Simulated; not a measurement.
# La2Pd2K2O6, a composed functional: a self-consistent calculation at fixed positions

Program: an electronic-structure code (development build), plane waves with its own PAW datasets. The cell is disordered. It was generated, and needn't be a real material.

## Input

Lengths are in Å, energies in eV and positions fractional. Keys for the starting density, mixing and convergence are left out.

```yaml
crystal:
  lattice:
    - [6.05782, 0.222498, 0.289085]
    - [-0.563005, 5.703353, -0.133161]
    - [-0.490287, 0.882236, 6.130388]
  atoms:
    - { symbol: La, position: [0.387538, 0.570179, 0.161136] }
    - { symbol: La, position: [0.881489, 0.495676, 0.417429] }
    - { symbol: Pd, position: [0.810577, 0.520384, 0.93257] }
    - { symbol: Pd, position: [0.482267, 0.62166, 0.665722] }
    - { symbol: K, position: [0.154623, 0.201472, 0.834242] }
    - { symbol: K, position: [0.172889, 0.021225, 0.35802] }
    - { symbol: O, position: [0.675969, 0.910252, 0.050537] }
    - { symbol: O, position: [0.947579, 0.844503, 0.038439] }
    - { symbol: O, position: [0.806992, 0.943946, 0.56034] }
    - { symbol: O, position: [0.662587, 0.87135, 0.33207] }
    - { symbol: O, position: [0.553496, 0.240082, 0.972862] }
    - { symbol: O, position: [0.681276, 0.228635, 0.729555] }
kpoints:
  mp_grid: { grid: [3, 3, 3], shift: [0.5, 0.5, 0.5] }
magnetization:
  spin_polarized: false
scf:
  occupations: { method: fermi_dirac }
  lower_state_search: "off"
hamiltonian:
  pseudopotentials: { kind: paw }
  xc: { exchange: r2scan, correlation: pbe }
basis:
  ecutwfc: 500
```

## Result

- Free energy: -32980.4440 eV per cell, -2748.3703 eV per atom (its zero depends on the PAW datasets)
- Energy extrapolated to zero smearing: -32980.3690 eV per cell
- Valence electrons: 112
- k-points at the start of the run: 14
- Spin: not polarised

Electrons near each atom are the smooth valence density's integral over a sphere (radii in Å: La 1.40, Pd 1.40, K 1.40, O 0.95). The spheres may overlap, only waves up to 11 Å⁻¹ are summed, and the values aren't ionic charges.

| Atom | Electrons |
|---|---|
| La 1 | 8.24 |
| La 2 | 8.20 |
| Pd 3 | 17.35 |
| Pd 4 | 17.17 |
| K 5 | 7.95 |
| K 6 | 7.92 |
| O 7 | 5.40 |
| O 8 | 5.51 |
| O 9 | 5.45 |
| O 10 | 5.48 |
| O 11 | 5.50 |
| O 12 | 5.42 |

Long-wave Fourier components of the smooth valence density, as its integral over the cell times exp(-iG·r), in electrons:

| h k l | d, Å | Re | Im |
|---|---|---|---|
| 0 0 1 | 6.162 | 10.4 | 11.0 |
| 1 0 0 | 6.056 | -8.32 | 24.5 |
| 0 1 0 | 5.677 | -14.7 | 10.7 |
| 0 1 1 | 4.462 | 0.64 | -18.5 |
| 1 0 -1 | 4.361 | 9.55 | 16.5 |
| 1 0 1 | 4.279 | -2.95 | 0.46 |
| 1 -1 0 | 4.271 | 15.8 | 0.23 |
| 1 1 0 | 4.023 | 2.02 | -12.4 |
| 0 1 -1 | 3.938 | -14.8 | 7.01 |
| 1 -1 -1 | 3.701 | -1.81 | -18.5 |
| 1 1 1 | 3.492 | -0.03 | 13.0 |
| 1 -1 1 | 3.346 | -3.55 | -13.3 |
| 1 1 -1 | 3.258 | -15.6 | -4.53 |
| 0 0 2 | 3.081 | 7.25 | 4.12 |

This state isn't known to be the ground state.
